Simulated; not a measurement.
# H3SrNi, CAM-B3LYP: a self-consistent calculation at fixed positions

Program: an electronic-structure code (development build), plane waves with its own PAW datasets. The cell is a known structure type with other elements put in, then strained and with its atoms displaced. It was generated, and needn't be a real material.

## Input

Lengths are in Å, energies in eV and positions fractional. Keys for the starting density, mixing and convergence are left out.

```yaml
crystal:
  lattice:
    - [3.59789, -0.009671, 0.045111]
    - [-0.009671, 3.595385, 0.008946]
    - [0.045111, 0.008946, 3.863597]
  atoms:
    - { symbol: H, position: [0.48981, 0.006293, 0.004846] }
    - { symbol: H, position: [0.990356, 0.495464, 0.006208] }
    - { symbol: H, position: [0.007505, 0.003648, 0.50444] }
    - { symbol: Sr, position: [0.503778, 0.496632, 0.496744] }
    - { symbol: Ni, position: [0.00137, 0.998326, 0.99984] }
kpoints:
  mp_grid: { grid: [3, 3, 3], shift: [0, 0, 0] }
magnetization:
  spin_polarized: false
scf:
  occupations: { method: fermi_dirac, width: 0.0182 }
hamiltonian:
  pseudopotentials: { kind: paw }
  xc: cam_b3lyp
basis:
  ecutwfc: 420
```

## Result

The hybrid ran on the mesh above. Its free energy and density were then corrected to a 5×5×5 mesh, by adding the change that a BLYP run showed between the two meshes.

- Free energy: -9456.2096 eV per cell, -1891.2419 eV per atom (its zero depends on the PAW datasets)
- Valence electrons: 31
- k-points at the start of the run: 14
- Spin: not polarised

Electrons near each atom are the smooth valence density's integral over a sphere (radii in Å: H 0.66, Sr 1.40, Ni 1.38). The spheres may overlap, only waves up to 11 Å⁻¹ are summed, and the values aren't ionic charges.

| Atom | Electrons |
|---|---|
| H 1 | 0.68 |
| H 2 | 0.68 |
| H 3 | 0.67 |
| Sr 4 | 8.13 |
| Ni 5 | 17.82 |

Long-wave Fourier components of the smooth valence density, as its integral over the cell times exp(-iG·r), in electrons:

| h k l | d, Å | Re | Im |
|---|---|---|---|
| 0 0 1 | 3.863 | 10.0 | -0.14 |
| 1 0 0 | 3.597 | 10.0 | -0.04 |
| 0 1 0 | 3.595 | 10.0 | -0.04 |
| 1 0 1 | 2.665 | 16.2 | -0.07 |
| 0 1 1 | 2.638 | 16.1 | 0.31 |
| 0 1 -1 | 2.625 | 16.0 | 0.07 |
| 1 0 -1 | 2.601 | 15.9 | -0.28 |
| 1 -1 0 | 2.550 | 15.7 | -0.51 |
| 1 1 0 | 2.536 | 15.6 | -0.11 |
| 1 -1 1 | 2.142 | 6.84 | -0.14 |
| 1 1 1 | 2.140 | 6.84 | 0.01 |
| 1 -1 -1 | 2.115 | 6.84 | -0.15 |
| 1 1 -1 | 2.100 | 6.83 | 0.00 |
| 0 0 2 | 1.931 | 13.6 | 0.02 |

This state isn't known to be the ground state.
